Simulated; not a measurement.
# ZnCl2Cu4Sb4, r2SCAN: a self-consistent calculation at fixed positions

Program: an electronic-structure code (development build), plane waves with its own PAW datasets. The cell is a stack of two films. It was generated, and needn't be a real material.

## Input

Lengths are in Å, energies in eV and positions fractional. Keys for the starting density, mixing and convergence are left out.

```yaml
crystal:
  lattice:
    - [3.607328, 0.002575, 0.003561]
    - [-0.936953, 3.361785, 0.011412]
    - [0.020185, 0.075194, 20.392179]
  atoms:
    - { symbol: Zn, position: [0.333333, 0.691991, 0.039169] }
    - { symbol: Cl, position: [0.284128, 0.690826, 0.259933] }
    - { symbol: Cl, position: [0.967368, 0.004431, 0.107063] }
    - { symbol: Cu, position: [0.889087, 0.327947, 0.447263] }
    - { symbol: Cu, position: [0.869157, 0.327055, 0.61584] }
    - { symbol: Cu, position: [0.855121, 0.314069, 0.785725] }
    - { symbol: Cu, position: [0.87151, 0.332939, 0.951732] }
    - { symbol: Sb, position: [0.356413, 0.82174, 0.363086] }
    - { symbol: Sb, position: [0.372385, 0.85334, 0.531254] }
    - { symbol: Sb, position: [0.359841, 0.843378, 0.69688] }
    - { symbol: Sb, position: [0.374828, 0.82803, 0.862398] }
kpoints:
  mp_grid: { grid: [5, 5, 1], shift: [0.5, 0.5, 0.0] }
magnetization:
  spin_polarized: false
scf:
  occupations: { method: gaussian, width: 0.0242 }
  lower_state_search: "off"
hamiltonian:
  pseudopotentials: { kind: paw }
  xc: r2scan
basis:
  ecutwfc: 500
```

## Result

- Free energy: -58012.4664 eV per cell, -5273.8606 eV per atom (its zero depends on the PAW datasets)
- Energy extrapolated to zero smearing: -58012.4655 eV per cell
- Valence electrons: 162
- k-points at the start of the run: 13
- Spin: not polarised

Electrons near each atom are the smooth valence density's integral over a sphere (radii in Å: Zn 1.40, Cl 1.28, Cu 1.40, Sb 1.40). The spheres may overlap, only waves up to 11 Å⁻¹ are summed, and the values aren't ionic charges.

| Atom | Electrons |
|---|---|
| Zn 1 | 10.98 |
| Cl 2 | 6.34 |
| Cl 3 | 6.19 |
| Cu 4 | 18.37 |
| Cu 5 | 18.38 |
| Cu 6 | 18.41 |
| Cu 7 | 18.24 |
| Sb 8 | 13.20 |
| Sb 9 | 13.03 |
| Sb 10 | 13.01 |
| Sb 11 | 13.02 |

Long-wave Fourier components of the smooth valence density, as its integral over the cell times exp(-iG·r), in electrons:

| h k l | d, Å | Re | Im |
|---|---|---|---|
| 0 0 1 | 20.392 | -12.6 | 33.2 |
| 0 0 2 | 10.196 | 17.9 | 14.3 |
| 0 0 3 | 6.797 | 6.95 | -7.00 |
| 0 0 4 | 5.098 | -1.37 | -0.96 |
| 0 0 5 | 4.078 | 11.8 | -5.37 |
| 1 0 0 | 3.476 | 15.1 | 4.20 |
| 1 0 1 | 3.428 | -16.4 | 5.81 |
| 1 0 -1 | 3.424 | 17.2 | -8.21 |
| 0 0 6 | 3.399 | -7.68 | 18.8 |
| 0 1 0 | 3.362 | -8.58 | -9.50 |
| 0 1 1 | 3.321 | 15.2 | 0.21 |
| 0 1 -1 | 3.314 | -22.4 | 8.83 |
| 1 0 2 | 3.294 | 7.19 | 4.86 |
| 1 0 -2 | 3.286 | 10.9 | 6.98 |

This state isn't known to be the ground state.
